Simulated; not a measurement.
# O6Ca2Pt2, r2SCAN: a self-consistent calculation at fixed positions

Program: an electronic-structure code (development build), plane waves with its own PAW datasets. The cell is strained, with displaced atoms. It was generated, and needn't be a real material.

## Input

Lengths are in Å, energies in eV and positions fractional. Keys for the starting density, mixing and convergence are left out.

```yaml
crystal:
  lattice:
    - [3.185915, 0.006761, 0.119369]
    - [1.582228, -5.071537, -0.035799]
    - [-0.280761, -0.141528, -7.05966]
  atoms:
    - { symbol: O, position: [0.922882, 0.170899, 0.748113] }
    - { symbol: O, position: [0.07728, 0.833175, 0.252435] }
    - { symbol: Ca, position: [0.252709, 0.49984, 0.744553] }
    - { symbol: Ca, position: [0.737381, 0.49992, 0.251734] }
    - { symbol: O, position: [0.628946, 0.747828, 0.959844] }
    - { symbol: O, position: [0.371876, 0.247882, 0.461635] }
    - { symbol: O, position: [0.390458, 0.254583, 0.05016] }
    - { symbol: O, position: [0.625576, 0.750765, 0.543533] }
    - { symbol: Pt, position: [0.018867, 0.994755, 7.3e-05] }
    - { symbol: Pt, position: [0.011435, 0.000866, 0.507361] }
kpoints:
  mp_grid: { grid: [6, 4, 3], shift: [0.5, 0.0, 0.0] }
magnetization:
  spin_polarized: false
scf:
  occupations: { method: fermi_dirac }
  lower_state_search: "off"
hamiltonian:
  pseudopotentials: { kind: paw }
  xc: r2scan
basis:
  ecutwfc: 500
```

## Result

- Free energy: -32130.1967 eV per cell, -3213.0197 eV per atom (its zero depends on the PAW datasets)
- Energy extrapolated to zero smearing: -32130.1961 eV per cell
- Valence electrons: 92
- k-points at the start of the run: 36
- Spin: not polarised

Electrons near each atom are the smooth valence density's integral over a sphere (radii in Å: O 0.95, Ca 1.40, Pt 1.40). The spheres may overlap, only waves up to 11 Å⁻¹ are summed, and the values aren't ionic charges.

| Atom | Electrons |
|---|---|
| O 1 | 5.83 |
| O 2 | 5.80 |
| Ca 3 | 8.64 |
| Ca 4 | 8.63 |
| O 5 | 5.69 |
| O 6 | 5.72 |
| O 7 | 5.67 |
| O 8 | 5.72 |
| Pt 9 | 17.43 |
| Pt 10 | 17.49 |

Long-wave Fourier components of the smooth valence density, as the integral over the cell of the density times exp(-iG·r), in electrons:

| h k l | d, Å | Re | Im |
|---|---|---|---|
| 0 0 1 | 7.040 | -0.61 | 0.55 |
| 0 1 0 | 5.072 | 19.0 | 0.33 |
| 0 1 1 | 4.193 | 3.57 | 1.14 |
| 0 1 -1 | 4.042 | -3.61 | 0.11 |
| 0 0 2 | 3.520 | 18.1 | -2.18 |
| 1 0 0 | 3.035 | 15.9 | -1.72 |
| 1 1 0 | 3.031 | 17.0 | -1.49 |
| 0 1 2 | 2.946 | 26.9 | -0.13 |
| 1 0 -1 | 2.877 | -3.95 | -0.85 |
| 1 1 -1 | 2.849 | 3.09 | 0.11 |
| 0 1 -2 | 2.841 | 27.1 | 1.08 |
| 1 1 1 | 2.724 | -2.07 | 0.18 |
| 1 0 1 | 2.705 | 2.98 | 1.11 |
| 0 2 0 | 2.536 | 7.51 | 0.67 |

This state isn't known to be the ground state.
